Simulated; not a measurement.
# N8Zn7FeLi8, r2SCAN: a self-consistent calculation at fixed positions

Program: an electronic-structure code (development build), plane waves with its own PAW datasets. The cell is a crystal's, with a point defect. It was generated, and needn't be a real material.

## Input

Lengths are in Å, energies in eV and positions fractional. Keys for the starting density, mixing and convergence are left out.

```yaml
crystal:
  lattice:
    - [-2.366302, 4.792056, 2.411556]
    - [4.77552, 0.02899, 4.808048]
    - [4.770685, 4.794184, 0.033825]
  atoms:
    - { symbol: "N", position: [0.954238, 0.997946, 0.005381] }
    - { symbol: "N", position: [0.032564, 0.965204, 0.526681] }
    - { symbol: "N", position: [0.030515, 0.468774, 0.99202] }
    - { symbol: "N", position: [0.017114, 0.498149, 0.476891] }
    - { symbol: "N", position: [0.498852, 0.734385, 0.032424] }
    - { symbol: "N", position: [0.507508, 0.723314, 0.473567] }
    - { symbol: "N", position: [0.450777, 0.233493, 0.023543] }
    - { symbol: "N", position: [0.483078, 0.315417, 0.472147] }
    - { symbol: Zn, position: [0.334102, 0.586762, 0.396057] }
    - { symbol: Zn, position: [0.377195, 0.617638, 0.833158] }
    - { symbol: Fe, position: [0.3479, 0.063582, 0.393762] }
    - { symbol: Zn, position: [0.331161, 0.051326, 0.887394] }
    - { symbol: Zn, position: [0.865374, 0.32348, 0.366842] }
    - { symbol: Zn, position: [0.860433, 0.349327, 0.899222] }
    - { symbol: Zn, position: [0.837547, 0.819042, 0.394872] }
    - { symbol: Zn, position: [0.900916, 0.816911, 0.845084] }
    - { symbol: Li, position: [0.128743, 0.186332, 0.089766] }
    - { symbol: Li, position: [0.119012, 0.229905, 0.62132] }
    - { symbol: Li, position: [0.122516, 0.696205, 0.123944] }
    - { symbol: Li, position: [0.103912, 0.654554, 0.660659] }
    - { symbol: Li, position: [0.646725, 0.941864, 0.08259] }
    - { symbol: Li, position: [0.561107, 0.923351, 0.633576] }
    - { symbol: Li, position: [0.61648, 0.422583, 0.131579] }
    - { symbol: Li, position: [0.614274, 0.39567, 0.668867] }
kpoints:
  mp_grid: { grid: [3, 3, 3], shift: [0.0, 0.5, 0.5] }
magnetization:
  spin_polarized: false
scf:
  occupations: { method: fermi_dirac }
  lower_state_search: "off"
hamiltonian:
  pseudopotentials: { kind: paw }
  xc: r2scan
basis:
  ecutwfc: 500
```

## Result

- Free energy: -32482.6714 eV per cell, -1353.4446 eV per atom (its zero depends on the PAW datasets)
- Energy extrapolated to zero smearing: -32482.5395 eV per cell
- Valence electrons: 164
- k-points at the start of the run: 14
- Spin: not polarised

Electrons near each atom are the smooth valence density's integral over a sphere (radii in Å: N 1.02, Zn 1.40, Fe 1.40, Li 1.40). The spheres may overlap, only waves up to 11 Å⁻¹ are summed, and the values aren't ionic charges.

| Atom | Electrons |
|---|---|
| N 1 | 4.94 |
| N 2 | 5.09 |
| N 3 | 5.14 |
| N 4 | 5.03 |
| N 5 | 4.86 |
| N 6 | 5.08 |
| N 7 | 4.86 |
| N 8 | 4.86 |
| Zn 9 | 13.10 |
| Zn 10 | 11.90 |
| Fe 11 | 16.26 |
| Zn 12 | 11.71 |
| Zn 13 | 11.62 |
| Zn 14 | 12.21 |
| Zn 15 | 11.83 |
| Zn 16 | 12.15 |
| Li 17 | 4.66 |
| Li 18 | 4.32 |
| Li 19 | 3.93 |
| Li 20 | 4.77 |
| Li 21 | 4.56 |
| Li 22 | 3.96 |
| Li 23 | 4.07 |
| Li 24 | 3.84 |

Long-wave Fourier components of the smooth valence density, as its integral over the cell times exp(-iG·r), in electrons:

| h k l | d, Å | Re | Im |
|---|---|---|---|
| 0 1 0 | 5.771 | 1.01 | 4.35 |
| 0 1 1 | 5.768 | -6.28 | -4.71 |
| 1 0 0 | 5.520 | 1.11 | -9.43 |
| 0 0 1 | 5.501 | -5.37 | 0.15 |
| 1 0 1 | 4.786 | 5.78 | 8.20 |
| 1 1 1 | 4.419 | 0.46 | 1.19 |
| 1 -1 0 | 4.373 | -2.47 | -3.75 |
| 1 1 0 | 3.691 | -1.95 | -7.21 |
| 1 -1 -1 | 3.663 | -3.76 | -1.95 |
| 0 2 1 | 3.388 | -3.15 | 1.94 |
| 1 0 -1 | 3.370 | 2.73 | 0.89 |
| 1 1 2 | 3.242 | 0.57 | -7.89 |
| 0 1 -1 | 3.226 | 7.31 | -1.71 |
| 1 -1 1 | 3.225 | -2.28 | 2.23 |

This state isn't known to be the ground state.
